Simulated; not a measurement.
# Lu10Sn4Fe2, PBE: a self-consistent calculation at fixed positions

Program: an electronic-structure code (development build), plane waves with its own PAW datasets. The cell is disordered. It was generated, and needn't be a real material.

## Input

Lengths are in Å, energies in eV and positions fractional. Keys for the starting density, mixing and convergence are left out.

```yaml
crystal:
  lattice:
    - [7.213622, 0.417906, 0.611728]
    - [-0.189187, 6.853801, 0.148456]
    - [2.027564, 0.60636, 8.407006]
  atoms:
    - { symbol: Lu, position: [0.9557, 0.064332, 0.065586] }
    - { symbol: Lu, position: [0.956117, 0.715407, 0.399063] }
    - { symbol: Sn, position: [0.607433, 0.721314, 0.672639] }
    - { symbol: Sn, position: [0.613489, 0.096099, 0.608862] }
    - { symbol: Sn, position: [0.929485, 0.967655, 0.661477] }
    - { symbol: Sn, position: [0.316193, 0.874731, 0.893966] }
    - { symbol: Lu, position: [0.315893, 0.989654, 0.244187] }
    - { symbol: Lu, position: [0.415675, 0.327899, 0.42652] }
    - { symbol: Lu, position: [0.43206, 0.584974, 0.108468] }
    - { symbol: Lu, position: [0.043069, 0.337766, 0.737834] }
    - { symbol: Lu, position: [0.026399, 0.535188, 0.060542] }
    - { symbol: Lu, position: [0.271439, 0.729469, 0.57564] }
    - { symbol: Lu, position: [0.572623, 0.211989, 0.921523] }
    - { symbol: Lu, position: [0.961708, 0.261197, 0.384073] }
    - { symbol: Fe, position: [0.796036, 0.654864, 0.867045] }
    - { symbol: Fe, position: [0.645005, 0.936457, 0.347212] }
kpoints:
  mp_grid: { grid: [3, 3, 3], shift: [0.5, 0.5, 0.0] }
magnetization:
  spin_polarized: false
scf:
  occupations: { method: fermi_dirac, width: 0.0408 }
  lower_state_search: "off"
hamiltonian:
  pseudopotentials: { kind: paw }
  xc: pbe
basis:
  ecutwfc: 420
```

## Result

- Free energy: -180373.6660 eV per cell, -11273.3541 eV per atom (its zero depends on the PAW datasets)
- Energy extrapolated to zero smearing: -180373.6082 eV per cell
- Valence electrons: 338
- k-points at the start of the run: 14
- Spin: not polarised

Electrons near each atom are the smooth valence density's integral over a sphere (radii in Å: Lu 1.40, Sn 1.40, Fe 1.40). The spheres may overlap, only waves up to 11 Å⁻¹ are summed, and the values aren't ionic charges.

| Atom | Electrons |
|---|---|
| Lu 1 | 22.90 |
| Lu 2 | 23.04 |
| Sn 3 | 12.64 |
| Sn 4 | 12.76 |
| Sn 5 | 12.63 |
| Sn 6 | 12.55 |
| Lu 7 | 23.04 |
| Lu 8 | 22.92 |
| Lu 9 | 22.95 |
| Lu 10 | 22.98 |
| Lu 11 | 22.95 |
| Lu 12 | 23.02 |
| Lu 13 | 22.87 |
| Lu 14 | 23.01 |
| Fe 15 | 15.56 |
| Fe 16 | 15.51 |

Long-wave Fourier components of the smooth valence density, as its integral over the cell times exp(-iG·r), in electrons:

| h k l | d, Å | Re | Im |
|---|---|---|---|
| 0 0 1 | 8.193 | -8.20 | -14.0 |
| 1 0 0 | 6.874 | 19.8 | -10.6 |
| 0 1 0 | 6.833 | 9.23 | 4.07 |
| 1 0 1 | 6.350 | -21.0 | 5.83 |
| 0 1 1 | 5.462 | -14.4 | -15.1 |
| 0 1 -1 | 5.056 | -9.83 | 4.92 |
| 1 1 0 | 4.859 | -2.62 | 8.10 |
| 1 -1 0 | 4.833 | -26.4 | 18.0 |
| 1 1 1 | 4.812 | 13.9 | -21.8 |
| 1 0 -1 | 4.597 | 20.9 | 6.41 |
| 1 -1 1 | 4.506 | -11.6 | -18.4 |
| 1 0 2 | 4.144 | -32.6 | -1.77 |
| 0 0 2 | 4.096 | 23.6 | 10.8 |
| 1 -1 -1 | 3.888 | 6.93 | 1.18 |

This state isn't known to be the ground state.
